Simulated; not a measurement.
# CrAuGa3, r2SCAN with spin-orbit coupling: a self-consistent calculation at fixed positions

Program: an electronic-structure code (development build), plane waves with its own PAW datasets. The cell is a known structure type with other elements put in, at an estimated volume. It was generated, and needn't be a real material.

## Input

Lengths are in Å, energies in eV and positions fractional. Keys for the starting density, mixing and convergence are left out.

```yaml
crystal:
  lattice:
    - [0.0, 3.991684, 0.0]
    - [3.991684, 0.0, 0.0]
    - [1.995842, 1.995842, -5.084266]
  atoms:
    - { symbol: Cr, position: [0.1483, 0.1483, 0.7034] }
    - { symbol: Au, position: [0.52047, 0.52047, 0.95906] }
    - { symbol: Ga, position: [0.89813, 0.39813, 0.20374] }
    - { symbol: Ga, position: [0.39813, 0.89813, 0.20374] }
    - { symbol: Ga, position: [0.74362, 0.74362, 0.51276] }
kpoints:
  mp_grid: { grid: [5, 5, 4], shift: [0.5, 0.5, 0.0] }
magnetization:
  noncollinear: true
  spin_orbit: true
scf:
  occupations: { method: fermi_dirac, width: 0.017 }
hamiltonian:
  pseudopotentials: { kind: paw_fr }
  xc: r2scan
basis:
  ecutwfc: 500
```

## Result

- Free energy: -27879.6255 eV per cell, -5575.9251 eV per atom (its zero depends on the PAW datasets)
- Energy extrapolated to zero smearing: -27879.6213 eV per cell
- Valence electrons: 72
- k-points at the start of the run: 33
- Spin: spinor wavefunctions, with every site's spin moment under 0.01 μB

Electrons near each atom are the smooth valence density's integral over a sphere (radii in Å: Cr 1.40, Au 1.40, Ga 1.40). The spheres may overlap, only waves up to 11 Å⁻¹ are summed, and the values aren't ionic charges.

| Atom | Electrons |
|---|---|
| Cr 1 | 12.79 |
| Au 2 | 18.42 |
| Ga 3 | 12.43 |
| Ga 4 | 12.43 |
| Ga 5 | 12.46 |

Long-wave Fourier components of the smooth valence density, as its integral over the cell times exp(-iG·r), in electrons:

| h k l | d, Å | Re | Im |
|---|---|---|---|
| 0 0 1 | 5.084 | 7.12 | -5.09 |
| 0 1 0 | 3.716 | -7.68 | 3.39 |
| 0 1 1 | 3.716 | -7.68 | -3.38 |
| 1 0 0 | 3.716 | -7.68 | 3.39 |
| 1 0 1 | 3.716 | -7.68 | -3.38 |
| 1 1 1 | 2.822 | 11.2 | 0.00 |
| 1 -1 0 | 2.822 | 11.2 | 0.00 |
| 0 1 2 | 2.584 | -16.2 | 7.36 |
| 0 1 -1 | 2.584 | -16.2 | -7.36 |
| 1 0 2 | 2.584 | -16.2 | 7.36 |
| 1 0 -1 | 2.584 | -16.2 | -7.36 |
| 0 0 2 | 2.542 | -3.95 | -10.1 |
| 1 1 0 | 2.468 | -5.78 | -26.2 |
| 1 1 2 | 2.468 | -5.78 | 26.2 |

A later search on this cell and these settings reached a lower state, so the state above isn't the ground state.
